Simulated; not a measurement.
# CrCo, PBEsol with spin-orbit coupling: a self-consistent calculation at fixed positions

Program: an electronic-structure code (development build), plane waves with its own PAW datasets. The cell is a known structure type with other elements put in, at an estimated volume, with no exact symmetry. It was generated, and needn't be a real material.

## Input

Lengths are in Å, energies in eV and positions fractional. Keys for the starting density, mixing and convergence are left out.

```yaml
crystal:
  lattice:
    - [2.5323689, -0.03458592, 0.02119207]
    - [-0.00830772, 2.48767454, 0.03035461]
    - [0.11026676, -0.07005854, 3.62274116]
  atoms:
    - { symbol: Cr, position: [0.991651794, 0.05862204, 0.996069523], spin: 1.79, spin_axis: [0.69323, -0.27722, 0.66527] }
    - { symbol: Co, position: [0.494468641, 0.503914367, 0.504010128], spin: 1.79, spin_axis: [0.85734, -0.25692, 0.44606] }
kpoints:
  mp_grid: { grid: [7, 7, 5], shift: [0.0, 0.0, 0.5] }
magnetization:
  noncollinear: true
  spin_orbit: true
scf:
  occupations: { method: fermi_dirac, width: 0.1213 }
hamiltonian:
  pseudopotentials: { kind: paw_fr }
  xc: pbesol
basis:
  ecutwfc: 420
```

## Result

The moments were held by a constraint that the input above leaves out: spin_locking {"lock_directions": true}.

- Free energy: -8442.4036 eV per cell, -4221.2018 eV per atom (its zero depends on the PAW datasets)
- Energy extrapolated to zero smearing: -8442.3529 eV per cell
- Valence electrons: 31
- k-points at the start of the run: 245
- Spin: spinor wavefunctions, with every site's spin moment under 0.01 μB

Electrons near each atom are the smooth valence density's integral over a sphere (radii in Å: Cr 1.40, Co 1.39). The spheres may overlap, only waves up to 11 Å⁻¹ are summed, and the values aren't ionic charges.

| Atom | Electrons |
|---|---|
| Cr 1 | 13.85 |
| Co 2 | 17.14 |

Long-wave Fourier components of the smooth valence density, as its integral over the cell times exp(-iG·r), in electrons:

| h k l | d, Å | Re | Im |
|---|---|---|---|
| 0 0 1 | 3.622 | -3.23 | 0.61 |
| 1 0 0 | 2.530 | -3.18 | 0.04 |
| 0 1 0 | 2.487 | -3.71 | -2.66 |
| 1 0 1 | 2.113 | 16.9 | 0.63 |
| 0 1 -1 | 2.057 | 15.9 | -2.57 |
| 0 1 1 | 2.044 | 15.9 | -2.73 |
| 1 0 -1 | 2.038 | 16.3 | 0.76 |
| 0 0 2 | 1.811 | 14.5 | -0.15 |
| 1 -1 0 | 1.789 | 13.7 | 2.83 |
| 1 1 0 | 1.759 | 13.7 | -1.64 |
| 1 -1 1 | 1.625 | -3.22 | 1.90 |
| 1 1 1 | 1.597 | -2.91 | -1.29 |
| 1 -1 -1 | 1.584 | -3.05 | 1.22 |
| 1 1 -1 | 1.569 | -2.95 | -1.84 |
